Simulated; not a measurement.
# Cu2O4Cs4, r2SCAN +U: a self-consistent calculation at fixed positions

Program: an electronic-structure code (development build), plane waves with its own PAW datasets. The cell matches entry 1536867 of the Crystallography Open Database, at 1.022 times its volume per atom.

## Input

Lengths are in Å, energies in eV and positions fractional. Keys for the starting density, mixing and convergence are left out.

```yaml
crystal:
  lattice:
    - [0.0, 4.0059565, 0.0]
    - [2.00297825, -2.00297825, 7.33250196]
    - [-4.0059565, 0.0, 14.66500393]
  atoms:
    - { symbol: Cu, position: [0.0, 0.0, 0.0], spin: 1.0 }
    - { symbol: Cu, position: [0.5, 0.0, 0.5], spin: -1.0 }
    - { symbol: O, position: [0.25, 0.5, 0.75] }
    - { symbol: O, position: [0.75, 0.5, 0.25] }
    - { symbol: O, position: [0.0, 0.0, 0.5] }
    - { symbol: O, position: [0.5, 0.0, 0.0] }
    - { symbol: Cs, position: [0.375, 0.75, 0.875] }
    - { symbol: Cs, position: [0.875, 0.75, 0.375] }
    - { symbol: Cs, position: [0.125, 0.25, 0.625] }
    - { symbol: Cs, position: [0.625, 0.25, 0.125] }
kpoints:
  mp_grid: { grid: [5, 5, 3], shift: [0.0, 0.5, 0.0] }
magnetization:
  spin_polarized: true
scf:
  occupations: { method: fermi_dirac }
hamiltonian:
  pseudopotentials: { kind: paw }
  xc: r2scan
  hubbard:
    projectors: all-electron-ortho-atomic
    sites: [{ species: Cu, l: d, u_eff: 4.78 }]
total_charge: -1
basis:
  ecutwfc: 500
```

## Result

- Free energy: -38251.7448 eV per cell, -3825.1745 eV per atom (its zero depends on the PAW datasets)
- Energy extrapolated to zero smearing: -38251.6690 eV per cell
- Valence electrons: 99
- k-points at the start of the run: 24
- Spin: collinear
- Total spin moment of the cell: about -1.6 μB

Electrons near each atom are the smooth valence density's integral over a sphere (radii in Å: Cu 1.40, O 0.95, Cs 1.40). The spheres may overlap, only waves up to 11 Å⁻¹ are summed, and the values aren't ionic charges. The spin moments are the program's own, from other spheres that don't overlap.

| Atom | Electrons | Spin moment, μB |
|---|---|---|
| Cu 1 | 18.63 | 0.62 |
| Cu 2 | 18.65 | -0.60 |
| O 3 | 5.48 | -0.42 |
| O 4 | 5.48 | -0.42 |
| O 5 | 5.48 | -0.56 |
| O 6 | 5.49 | -0.28 |
| Cs 7 | 7.06 | 0.00 |
| Cs 8 | 7.06 | 0.00 |
| Cs 9 | 7.06 | 0.00 |
| Cs 10 | 7.06 | 0.00 |

Long-wave Fourier components of the smooth valence density, as its integral over the cell times exp(-iG·r), in electrons:

| h k l | d, Å | Re | Im |
|---|---|---|---|
| 0 1 2 | 7.332 | 30.5 | 0.00 |
| 0 0 2 | 3.864 | 31.5 | 0.00 |
| 1 0 1 | 3.864 | 31.5 | 0.00 |
| 1 -1 -1 | 3.864 | 31.5 | 0.00 |
| 0 1 0 | 3.864 | 31.5 | 0.00 |
| 0 2 4 | 3.666 | 68.5 | 0.00 |
| 1 0 0 | 3.557 | -0.04 | 0.00 |
| 1 -1 0 | 3.557 | -0.04 | 0.00 |
| 1 0 2 | 3.364 | -0.04 | 0.00 |
| 1 -1 -2 | 3.364 | -0.04 | 0.00 |
| 0 1 4 | 3.098 | 29.1 | 0.00 |
| 1 1 3 | 3.098 | 29.1 | 0.00 |
| 1 -2 -3 | 3.098 | 29.1 | 0.00 |
| 0 2 2 | 3.098 | 29.1 | 0.00 |

This state isn't known to be the ground state.
